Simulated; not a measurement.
# TbNaCs2F6, PBE +U: a self-consistent calculation at fixed positions

Program: an electronic-structure code (development build), plane waves with its own PAW datasets. The cell is a known structure type with other elements put in, at an estimated volume. It was generated, and needn't be a real material.

## Input

Lengths are in Å, energies in eV and positions fractional. Keys for the starting density, mixing and convergence are left out.

```yaml
crystal:
  lattice:
    - [0.0, 4.58408611, 4.58408611]
    - [4.58408611, 0.0, 4.58408611]
    - [4.58408611, 4.58408611, 0.0]
  atoms:
    - { symbol: Tb, position: [0.0, 0.0, 0.0], spin: 6.0 }
    - { symbol: Na, position: [0.5, 0.5, 0.5] }
    - { symbol: Cs, position: [0.25, 0.25, 0.25] }
    - { symbol: Cs, position: [0.75, 0.75, 0.75] }
    - { symbol: F, position: [0.751958617, 0.248041383, 0.248041383] }
    - { symbol: F, position: [0.248041383, 0.751958617, 0.751958617] }
    - { symbol: F, position: [0.248041383, 0.751958617, 0.248041383] }
    - { symbol: F, position: [0.751958617, 0.248041383, 0.751958617] }
    - { symbol: F, position: [0.248041383, 0.248041383, 0.751958617] }
    - { symbol: F, position: [0.751958617, 0.751958617, 0.248041383] }
kpoints:
  mp_grid: { grid: [4, 4, 4], shift: [0.0, 0.0, 0.0] }
magnetization:
  spin_polarized: true
scf:
  occupations: { method: fermi_dirac }
hamiltonian:
  pseudopotentials: { kind: paw }
  xc: pbe
  hubbard:
    projectors: all-electron-ortho-atomic
    sites: [{ species: Tb, l: f, u_eff: 2.84 }]
basis:
  ecutwfc: 420
```

## Result

- Free energy: -27637.8096 eV per cell, -2763.7810 eV per atom (its zero depends on the PAW datasets)
- Energy extrapolated to zero smearing: -27637.8096 eV per cell
- Valence electrons: 88
- k-points at the start of the run: 8
- Spin: collinear
- Total spin moment of the cell: about 6.0 μB

Electrons near each atom are the smooth valence density's integral over a sphere (radii in Å: Tb 1.40, Na 1.40, Cs 1.40, F 0.96). The spheres may overlap, only waves up to 11 Å⁻¹ are summed, and the values aren't ionic charges. The spin moments are the program's own, from other spheres that don't overlap.

| Atom | Electrons | Spin moment, μB |
|---|---|---|
| Tb 1 | 16.70 | 5.87 |
| Na 2 | 8.39 | 0.00 |
| Cs 3 | 6.70 | 0.00 |
| Cs 4 | 6.70 | 0.00 |
| F 5 | 6.69 | 0.00 |
| F 6 | 6.69 | 0.00 |
| F 7 | 6.69 | 0.00 |
| F 8 | 6.69 | 0.00 |
| F 9 | 6.69 | 0.00 |
| F 10 | 6.69 | 0.00 |

Eigenvalues of the Hubbard occupation matrices (spin up; spin down):

- Tb 1 4f: 1.00 1.00 1.00 1.00 1.00 1.00 1.00; 0.01 0.01 0.01 0.02 0.02 0.02 1.00

Long-wave Fourier components of the smooth valence density, as its integral over the cell times exp(-iG·r), in electrons:

| h k l | d, Å | Re | Im |
|---|---|---|---|
| 0 0 1 | 5.293 | 8.01 | 0.00 |
| 0 1 0 | 5.293 | 8.01 | 0.00 |
| 1 0 0 | 5.293 | 8.01 | 0.00 |
| 1 1 1 | 5.293 | 8.01 | 0.00 |
| 0 1 1 | 4.584 | 24.4 | 0.00 |
| 1 0 1 | 4.584 | 24.4 | 0.00 |
| 1 1 0 | 4.584 | 24.4 | 0.00 |
| 0 1 -1 | 3.241 | 14.4 | 0.00 |
| 1 0 -1 | 3.241 | 14.4 | 0.00 |
| 1 1 2 | 3.241 | 14.4 | 0.00 |
| 1 -1 0 | 3.241 | 14.4 | 0.00 |
| 1 2 1 | 3.241 | 14.4 | 0.00 |
| 2 1 1 | 3.241 | 14.4 | 0.00 |
| 0 1 2 | 2.764 | 4.23 | 0.00 |

This state isn't known to be the ground state. An open f shell has many self-consistent states, and a run often ends in a higher one.
